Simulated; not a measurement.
# Cs2Lu2Cd2In6, a composed functional: a self-consistent calculation at fixed positions

Program: an electronic-structure code (development build), plane waves with its own PAW datasets. The cell is a known structure type with other elements put in, at an estimated volume. It was generated, and needn't be a real material.

## Input

Lengths are in Å, energies in eV and positions fractional. Keys for the starting density, mixing and convergence are left out.

```yaml
crystal:
  lattice:
    - [4.279032, 0.0, 0.0]
    - [2.139516, -8.107918, 0.0]
    - [0.0, 0.0, -11.238717]
  atoms:
    - { symbol: Cs, position: [0.74838, 0.50324, 0.25] }
    - { symbol: Cs, position: [0.25162, 0.49676, 0.75] }
    - { symbol: Lu, position: [0.0, 0.0, 0.5] }
    - { symbol: Lu, position: [0.0, 0.0, 0.0] }
    - { symbol: Cd, position: [0.45883, 0.08234, 0.25] }
    - { symbol: Cd, position: [0.54117, 0.91766, 0.75] }
    - { symbol: In, position: [0.37814, 0.24372, 0.4571] }
    - { symbol: In, position: [0.62186, 0.75628, 0.9571] }
    - { symbol: In, position: [0.62186, 0.75628, 0.5429] }
    - { symbol: In, position: [0.37814, 0.24372, 0.0429] }
    - { symbol: In, position: [0.0632, 0.8736, 0.25] }
    - { symbol: In, position: [0.9368, 0.1264, 0.75] }
kpoints:
  mp_grid: { grid: [4, 3, 2], shift: [0.5, 0.5, 0.5] }
magnetization:
  spin_polarized: false
scf:
  occupations: { method: fermi_dirac }
  lower_state_search: "off"
hamiltonian:
  pseudopotentials: { kind: paw }
  xc: { exchange: { slater: 0.15, rpbe: 0.85 }, correlation: pbe }
basis:
  ecutwfc: 420
```

## Result

- Free energy: -90593.6675 eV per cell, -7549.4723 eV per atom (its zero depends on the PAW datasets)
- Energy extrapolated to zero smearing: -90593.4977 eV per cell
- Valence electrons: 186
- k-points at the start of the run: 6
- Spin: not polarised

Electrons near each atom are the smooth valence density's integral over a sphere (radii in Å: Cs 1.40, Lu 1.40, Cd 1.40, In 1.40). The spheres may overlap, only waves up to 11 Å⁻¹ are summed, and the values aren't ionic charges.

| Atom | Electrons |
|---|---|
| Cs 1 | 6.71 |
| Cs 2 | 6.71 |
| Lu 3 | 22.92 |
| Lu 4 | 22.92 |
| Cd 5 | 18.91 |
| Cd 6 | 18.91 |
| In 7 | 11.49 |
| In 8 | 11.49 |
| In 9 | 11.49 |
| In 10 | 11.49 |
| In 11 | 11.54 |
| In 12 | 11.54 |

Long-wave Fourier components of the smooth valence density, as its integral over the cell times exp(-iG·r), in electrons:

| h k l | d, Å | Re | Im |
|---|---|---|---|
| 0 1 0 | 8.108 | 83.0 | 0.00 |
| 0 1 1 | 6.575 | -13.6 | 0.00 |
| 0 1 -1 | 6.575 | 13.6 | 0.00 |
| 0 0 2 | 5.619 | 11.8 | 0.00 |
| 0 1 2 | 4.619 | 10.6 | 0.00 |
| 0 1 -2 | 4.619 | 10.6 | 0.00 |
| 1 0 0 | 4.137 | -0.76 | 0.00 |
| 1 1 0 | 4.137 | -0.76 | 0.00 |
| 0 2 0 | 4.054 | 27.3 | 0.00 |
| 1 0 1 | 3.883 | -12.7 | 0.00 |
| 1 0 -1 | 3.883 | 12.7 | 0.00 |
| 1 1 1 | 3.883 | 12.7 | 0.00 |
| 1 1 -1 | 3.883 | -12.7 | 0.00 |
| 0 2 1 | 3.813 | -9.56 | 0.00 |

This state isn't known to be the ground state.
